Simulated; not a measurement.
# Cu4N6, PBE with on-site exact exchange: a self-consistent calculation at fixed positions

Program: an electronic-structure code (development build), plane waves with its own PAW datasets. The cell is a known structure type with other elements put in, at an estimated volume. It was generated, and needn't be a real material.

## Input

Lengths are in Å, energies in eV and positions fractional. Keys for the starting density, mixing and convergence are left out.

```yaml
crystal:
  lattice:
    - [2.48864349, 4.3104566, 0.0]
    - [-2.48864349, 4.3104566, 0.0]
    - [-2.48864349, 1.43681586, 4.70630316]
  atoms:
    - { symbol: Cu, position: [0.3454, 0.3092, 0.0362] }
    - { symbol: Cu, position: [0.1546, 0.6908, 0.4638] }
    - { symbol: Cu, position: [0.6546, 0.6908, 0.9638] }
    - { symbol: Cu, position: [0.8454, 0.3092, 0.5362] }
    - { symbol: "N", position: [0.5618, 0.1882, 0.75] }
    - { symbol: "N", position: [0.25, 0.8118, 0.75] }
    - { symbol: "N", position: [0.9382, 0.5, 0.75] }
    - { symbol: "N", position: [0.4382, 0.8118, 0.25] }
    - { symbol: "N", position: [0.75, 0.1882, 0.25] }
    - { symbol: "N", position: [0.0618, 0.5, 0.25] }
kpoints:
  mp_grid: { grid: [5, 5, 4], shift: [0.0, 0.5, 0.5] }
magnetization:
  spin_polarized: true
scf:
  occupations: { method: fermi_dirac }
hamiltonian:
  pseudopotentials: { kind: paw }
  xc: pbe
  hubbard:
    projectors: all-electron-ortho-atomic
    sites: [{ species: Cu, l: d, exx: { coeff: 0.28 } }]
basis:
  ecutwfc: 420
```

## Result

- Free energy: -28734.9975 eV per cell, -2873.4997 eV per atom (its zero depends on the PAW datasets)
- Energy extrapolated to zero smearing: -28734.8885 eV per cell
- Valence electrons: 106
- k-points at the start of the run: 30
- Spin: collinear, with every site's spin moment under 0.01 μB

Electrons near each atom are the smooth valence density's integral over a sphere (radii in Å: Cu 1.40, N 1.02). The spheres may overlap, only waves up to 11 Å⁻¹ are summed, and the values aren't ionic charges.

| Atom | Electrons |
|---|---|
| Cu 1 | 19.29 |
| Cu 2 | 19.29 |
| Cu 3 | 19.29 |
| Cu 4 | 19.29 |
| N 5 | 4.59 |
| N 6 | 4.59 |
| N 7 | 4.59 |
| N 8 | 4.59 |
| N 9 | 4.59 |
| N 10 | 4.59 |

Long-wave Fourier components of the smooth valence density, as its integral over the cell times exp(-iG·r), in electrons:

| h k l | d, Å | Re | Im |
|---|---|---|---|
| 1 1 1 | 3.679 | -24.4 | 0.00 |
| 1 0 -1 | 3.679 | -24.4 | 0.00 |
| 0 1 0 | 3.679 | -24.4 | 0.00 |
| 0 1 2 | 2.731 | -39.0 | 0.00 |
| 1 0 1 | 2.731 | -39.0 | 0.00 |
| 1 1 -1 | 2.731 | -39.0 | 0.00 |
| 2 1 0 | 2.489 | 44.4 | 0.00 |
| 1 -1 -1 | 2.489 | 44.4 | 0.00 |
| 1 2 1 | 2.489 | 44.4 | 0.00 |
| 0 0 2 | 2.353 | 30.2 | 0.00 |
| 2 1 1 | 2.200 | 11.8 | 0.00 |
| 2 1 -1 | 2.200 | -11.8 | 0.00 |
| 1 2 2 | 2.200 | -11.8 | 0.00 |
| 1 -1 0 | 2.200 | -11.8 | 0.00 |

This state isn't known to be the ground state.
